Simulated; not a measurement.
# SeCa2, r2SCAN: a self-consistent calculation at fixed positions

Program: an electronic-structure code (development build), plane waves with its own PAW datasets. The cell is a known structure type with other elements put in, at an estimated volume. It was generated, and needn't be a real material.

## Input

Lengths are in Å, energies in eV and positions fractional. Keys for the starting density, mixing and convergence are left out.

```yaml
crystal:
  lattice:
    - [1.960993, 3.396536, 0.0]
    - [-1.960993, 3.396536, 0.0]
    - [0.0, -2.264357, 6.478866]
  atoms:
    - { symbol: Se, position: [0.0, 0.0, 0.0] }
    - { symbol: Ca, position: [0.25793, 0.25793, 0.77379] }
    - { symbol: Ca, position: [0.74207, 0.74207, 0.22621] }
kpoints:
  mp_grid: { grid: [5, 5, 3], shift: [0.5, 0.5, 0.0] }
magnetization:
  spin_polarized: false
scf:
  occupations: { method: fermi_dirac, width: 0.105 }
  lower_state_search: "off"
hamiltonian:
  pseudopotentials: { kind: paw }
  xc: r2scan
basis:
  ecutwfc: 500
```

## Result

- Free energy: -9125.0544 eV per cell, -3041.6848 eV per atom (its zero depends on the PAW datasets)
- Energy extrapolated to zero smearing: -9125.0213 eV per cell
- Valence electrons: 36
- k-points at the start of the run: 24
- Spin: not polarised

Electrons near each atom are the smooth valence density's integral over a sphere (radii in Å: Se 1.40, Ca 1.40). The spheres may overlap, only waves up to 11 Å⁻¹ are summed, and the values aren't ionic charges.

| Atom | Electrons |
|---|---|
| Se 1 | 15.40 |
| Ca 2 | 8.55 |
| Ca 3 | 8.55 |

Long-wave Fourier components of the smooth valence density, as its integral over the cell times exp(-iG·r), in electrons:

| h k l | d, Å | Re | Im |
|---|---|---|---|
| 0 0 1 | 6.479 | 17.1 | 0.00 |
| 0 1 0 | 3.346 | 11.1 | 0.00 |
| 1 0 0 | 3.346 | 11.1 | 0.00 |
| 1 1 -1 | 3.346 | 11.1 | 0.00 |
| 0 0 2 | 3.239 | 0.30 | 0.00 |
| 0 1 -1 | 3.206 | -0.22 | 0.00 |
| 1 0 -1 | 3.206 | -0.22 | 0.00 |
| 1 1 0 | 3.206 | -0.21 | 0.00 |
| 0 1 1 | 2.784 | 20.8 | 0.00 |
| 1 0 1 | 2.784 | 20.8 | 0.00 |
| 1 1 -2 | 2.784 | 20.8 | 0.00 |
| 0 1 -2 | 2.558 | 7.25 | 0.00 |
| 1 0 -2 | 2.558 | 7.25 | 0.00 |
| 1 1 1 | 2.558 | 7.25 | 0.00 |

This state isn't known to be the ground state.
